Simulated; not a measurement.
# VRh2Sn, r2SCAN: a self-consistent calculation at fixed positions

Program: an electronic-structure code (development build), plane waves with its own PAW datasets. The cell is strained, with displaced atoms. It was generated, and needn't be a real material.

## Input

Lengths are in Å, energies in eV and positions fractional. Keys for the starting density, mixing and convergence are left out.

```yaml
crystal:
  lattice:
    - [0.051642, 3.245847, 3.132341]
    - [3.213842, 0.071317, 3.112665]
    - [3.218293, 3.230622, 0.066866]
  atoms:
    - { symbol: V, position: [0.541033, 0.569698, 0.38118] }
    - { symbol: Rh, position: [0.241866, 0.254772, 0.303974] }
    - { symbol: Rh, position: [0.747316, 0.727144, 0.756573] }
    - { symbol: Sn, position: [0.976926, 0.00574, 0.015497] }
kpoints:
  mp_grid: { grid: [5, 5, 5], shift: [0.0, 0.5, 0.5] }
magnetization:
  spin_polarized: false
scf:
  occupations: { method: fermi_dirac }
  lower_state_search: "off"
hamiltonian:
  pseudopotentials: { kind: paw }
  xc: r2scan
basis:
  ecutwfc: 500
```

## Result

- Free energy: -21787.1708 eV per cell, -5446.7927 eV per atom (its zero depends on the PAW datasets)
- Energy extrapolated to zero smearing: -21787.1060 eV per cell
- Valence electrons: 61
- k-points at the start of the run: 63
- Spin: not polarised

Electrons near each atom are the smooth valence density's integral over a sphere (radii in Å: V 1.40, Rh 1.40, Sn 1.40). The spheres may overlap, only waves up to 11 Å⁻¹ are summed, and the values aren't ionic charges.

| Atom | Electrons |
|---|---|
| V 1 | 12.34 |
| Rh 2 | 16.47 |
| Rh 3 | 16.50 |
| Sn 4 | 12.58 |

Long-wave Fourier components of the smooth valence density, as its integral over the cell times exp(-iG·r), in electrons:

| h k l | d, Å | Re | Im |
|---|---|---|---|
| 1 1 1 | 3.721 | 5.51 | -0.90 |
| 1 0 0 | 3.642 | 0.70 | 3.79 |
| 0 0 1 | 3.616 | -1.07 | -6.63 |
| 0 1 0 | 3.612 | -1.21 | 3.53 |
| 1 0 1 | 3.201 | -5.91 | 8.08 |
| 0 1 1 | 3.190 | -5.00 | 4.47 |
| 1 1 0 | 3.088 | -7.14 | -6.61 |
| 1 1 2 | 2.279 | 25.0 | -0.13 |
| 2 1 1 | 2.253 | 27.7 | -1.40 |
| 1 -1 0 | 2.240 | 27.8 | 1.88 |
| 1 2 1 | 2.235 | 26.8 | -3.20 |
| 1 0 -1 | 2.203 | 23.8 | -0.53 |
| 0 1 -1 | 2.193 | 22.9 | -1.70 |
| 2 1 2 | 1.950 | -3.84 | -1.42 |

This state isn't known to be the ground state.
